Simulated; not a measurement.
# Ta2O5, RPBE with spin-orbit coupling: a self-consistent calculation at fixed positions

Program: an electronic-structure code (development build), plane waves with its own PAW datasets. The cell matches entry 2102124 of the Crystallography Open Database, at 1.000 times its volume per atom.

## Input

Lengths are in Å, energies in eV and positions fractional. Keys for the starting density, mixing and convergence are left out.

```yaml
crystal:
  lattice:
    - [2.6126, 2.34955, 0.0]
    - [2.6126, -2.34955, 0.0]
    - [1.82822, 0.0, -5.56057]
  atoms:
    - { symbol: Ta, position: [0.2172, 0.2172, 0.7304] }
    - { symbol: Ta, position: [0.7828, 0.7828, 0.2696] }
    - { symbol: O, position: [0.353, 0.025, 0.066] }
    - { symbol: O, position: [0.975, 0.647, 0.934] }
    - { symbol: O, position: [0.771, 0.409, 0.677] }
    - { symbol: O, position: [0.591, 0.229, 0.323] }
    - { symbol: O, position: [0.201, 0.799, 0.5] }
kpoints:
  mp_grid: { grid: [5, 5, 3], shift: [0.5, 0.5, 0.5] }
magnetization:
  noncollinear: true
  spin_orbit: true
scf:
  occupations: { method: gaussian, width: 0.2297 }
hamiltonian:
  pseudopotentials: { kind: paw_fr }
  xc: rpbe
basis:
  ecutwfc: 420
```

## Result

- Free energy: -22780.8665 eV per cell, -3254.4095 eV per atom (its zero depends on the PAW datasets)
- Energy extrapolated to zero smearing: -22780.8660 eV per cell
- Valence electrons: 56
- k-points at the start of the run: 24
- Spin: spinor wavefunctions, with every site's spin moment under 0.01 μB

Electrons near each atom are the smooth valence density's integral over a sphere (radii in Å: Ta 1.40, O 0.95). The spheres may overlap, only waves up to 11 Å⁻¹ are summed, and the values aren't ionic charges.

| Atom | Electrons |
|---|---|
| Ta 1 | 12.02 |
| Ta 2 | 12.02 |
| O 3 | 5.77 |
| O 4 | 5.77 |
| O 5 | 6.02 |
| O 6 | 6.02 |
| O 7 | 5.82 |

Long-wave Fourier components of the smooth valence density, as its integral over the cell times exp(-iG·r), in electrons:

| h k l | d, Å | Re | Im |
|---|---|---|---|
| 0 0 1 | 5.561 | -2.67 | 0.00 |
| 0 1 0 | 3.413 | 2.89 | 0.33 |
| 1 0 0 | 3.413 | 2.89 | -0.33 |
| 0 1 1 | 3.235 | 11.1 | -5.65 |
| 1 0 1 | 3.235 | 11.1 | 5.65 |
| 0 0 2 | 2.780 | -6.49 | 0.00 |
| 0 1 -1 | 2.665 | -6.41 | 7.70 |
| 1 0 -1 | 2.665 | -6.41 | -7.70 |
| 1 1 1 | 2.587 | -1.25 | 0.00 |
| 1 1 0 | 2.482 | -7.55 | 0.00 |
| 0 1 2 | 2.425 | -1.94 | 7.57 |
| 1 0 2 | 2.425 | -1.94 | -7.57 |
| 1 -1 0 | 2.350 | -2.01 | -14.4 |
| 1 1 2 | 2.229 | -3.61 | 0.00 |

This state isn't known to be the ground state.
